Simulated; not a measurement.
# N8C4Si2, a composed functional: a self-consistent calculation at fixed positions

Program: an electronic-structure code (development build), plane waves with its own PAW datasets. The cell is disordered. It was generated, and needn't be a real material.

## Input

Lengths are in Å, energies in eV and positions fractional. Keys for the starting density, mixing and convergence are left out.

```yaml
crystal:
  lattice:
    - [5.827685, 0.567886, -0.22329]
    - [-0.971068, 6.530388, 0.462478]
    - [0.107748, -1.41264, 6.545707]
  atoms:
    - { symbol: "N", position: [0.930004, 0.687516, 0.138647] }
    - { symbol: "N", position: [0.464857, 0.447731, 0.09492] }
    - { symbol: "N", position: [0.317307, 0.826465, 0.988001] }
    - { symbol: "N", position: [0.170202, 0.962979, 0.477932] }
    - { symbol: "N", position: [0.312067, 0.153839, 0.835975] }
    - { symbol: "N", position: [0.573582, 0.89362, 0.591145] }
    - { symbol: "N", position: [0.970817, 0.8984, 0.788417] }
    - { symbol: "N", position: [0.297953, 0.621844, 0.400963] }
    - { symbol: C, position: [0.648665, 0.636178, 0.830707] }
    - { symbol: C, position: [0.872008, 0.631046, 0.498566] }
    - { symbol: C, position: [0.053974, 0.293788, 0.394281] }
    - { symbol: C, position: [0.702604, 0.9891, 0.233213] }
    - { symbol: Si, position: [0.881, 0.277031, 0.98097] }
    - { symbol: Si, position: [0.539572, 0.300066, 0.515043] }
kpoints:
  mp_grid: { grid: [3, 3, 3], shift: [0.0, 0.0, 0.5] }
magnetization:
  spin_polarized: false
scf:
  occupations: { method: fermi_dirac }
  lower_state_search: "off"
hamiltonian:
  pseudopotentials: { kind: paw }
  xc: { exchange: r2scan, correlation: pbe }
basis:
  ecutwfc: 500
```

## Result

- Free energy: -5289.6650 eV per cell, -377.8332 eV per atom (its zero depends on the PAW datasets)
- Energy extrapolated to zero smearing: -5289.4645 eV per cell
- Valence electrons: 64
- k-points at the start of the run: 14
- Spin: not polarised

Electrons near each atom are the smooth valence density's integral over a sphere (radii in Å: N 1.02, C 1.06, Si 1.40). The spheres may overlap, only waves up to 11 Å⁻¹ are summed, and the values aren't ionic charges.

| Atom | Electrons |
|---|---|
| N 1 | 4.07 |
| N 2 | 4.08 |
| N 3 | 3.99 |
| N 4 | 4.03 |
| N 5 | 4.07 |
| N 6 | 4.05 |
| N 7 | 4.06 |
| N 8 | 4.05 |
| C 9 | 2.81 |
| C 10 | 2.80 |
| C 11 | 2.87 |
| C 12 | 2.80 |
| Si 13 | 2.33 |
| Si 14 | 2.36 |

Long-wave Fourier components of the smooth valence density, as its integral over the cell times exp(-iG·r), in electrons:

| h k l | d, Å | Re | Im |
|---|---|---|---|
| 0 0 1 | 6.621 | -1.44 | -0.20 |
| 0 1 0 | 6.540 | 3.56 | 9.38 |
| 1 0 0 | 5.844 | -0.79 | -3.14 |
| 0 1 -1 | 5.031 | -2.08 | -8.08 |
| 1 0 -1 | 4.494 | -2.03 | 3.10 |
| 1 -1 0 | 4.492 | 4.78 | -4.67 |
| 0 1 1 | 4.349 | -2.57 | 6.94 |
| 1 0 1 | 4.277 | -2.37 | -1.13 |
| 1 1 0 | 4.234 | -0.15 | -0.50 |
| 1 -1 1 | 3.828 | 7.89 | 1.14 |
| 1 1 -1 | 3.798 | -2.39 | 3.59 |
| 1 -1 -1 | 3.616 | -2.18 | -8.95 |
| 1 1 1 | 3.374 | 8.01 | -1.68 |
| 0 0 2 | 3.311 | 6.66 | 3.36 |

This state isn't known to be the ground state.
